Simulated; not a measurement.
# Ta2I4O2, PBE: a self-consistent calculation at fixed positions

Program: an electronic-structure code (development build), plane waves with its own PAW datasets. The cell is strained, with displaced atoms. It was generated, and needn't be a real material.

## Input

Lengths are in Å, energies in eV and positions fractional. Keys for the starting density, mixing and convergence are left out.

```yaml
crystal:
  lattice:
    - [-0.006895, 3.816461, 0.01561]
    - [7.63917, -1.92189, 0.013525]
    - [1.950968, -0.032625, -7.111769]
  atoms:
    - { symbol: Ta, position: [0.993375, 0.999762, 0.71084] }
    - { symbol: Ta, position: [0.992552, 0.990465, 0.291663] }
    - { symbol: I, position: [0.122222, 0.25926, 0.929898] }
    - { symbol: I, position: [0.883558, 0.754005, 0.060905] }
    - { symbol: I, position: [0.155993, 0.307594, 0.407523] }
    - { symbol: I, position: [0.841857, 0.68552, 0.590571] }
    - { symbol: O, position: [0.519618, 0.995234, 0.710356] }
    - { symbol: O, position: [0.495093, 0.003415, 0.285606] }
kpoints:
  mp_grid: { grid: [5, 3, 3], shift: [0.5, 0.5, 0.5] }
magnetization:
  spin_polarized: false
scf:
  occupations: { method: fermi_dirac }
  lower_state_search: "off"
hamiltonian:
  pseudopotentials: { kind: paw }
  xc: pbe
basis:
  ecutwfc: 420
```

## Result

- Free energy: -51056.1362 eV per cell, -6382.0170 eV per atom (its zero depends on the PAW datasets)
- Energy extrapolated to zero smearing: -51056.1351 eV per cell
- Valence electrons: 106
- k-points at the start of the run: 23
- Spin: not polarised

Electrons near each atom are the smooth valence density's integral over a sphere (radii in Å: Ta 1.40, I 1.40, O 0.95). The spheres may overlap, only waves up to 11 Å⁻¹ are summed, and the values aren't ionic charges.

| Atom | Electrons |
|---|---|
| Ta 1 | 11.68 |
| Ta 2 | 11.57 |
| I 3 | 15.15 |
| I 4 | 15.19 |
| I 5 | 15.17 |
| I 6 | 15.18 |
| O 7 | 5.83 |
| O 8 | 5.80 |

Long-wave Fourier components of the smooth valence density, as the integral over the cell of the density times exp(-iG·r), in electrons:

| h k l | d, Å | Re | Im |
|---|---|---|---|
| 0 1 0 | 7.369 | 22.1 | 0.48 |
| 0 0 1 | 7.117 | -5.94 | 0.67 |
| 0 1 1 | 5.958 | -1.96 | -0.46 |
| 0 1 -1 | 4.558 | 3.23 | 0.92 |
| 1 -1 0 | 3.696 | 35.3 | 0.91 |
| 1 0 0 | 3.693 | 36.4 | 0.98 |
| 0 2 1 | 3.690 | -4.71 | 2.10 |
| 0 2 0 | 3.685 | -14.9 | 2.30 |
| 0 1 2 | 3.594 | 10.7 | 0.35 |
| 0 0 2 | 3.558 | 3.13 | 1.02 |
| 1 -1 -1 | 3.383 | -0.42 | 0.02 |
| 1 0 1 | 3.358 | -1.63 | -0.20 |
| 1 0 -1 | 3.204 | 7.55 | -0.77 |
| 1 -1 1 | 3.185 | 3.34 | 0.29 |

This state isn't known to be the ground state.
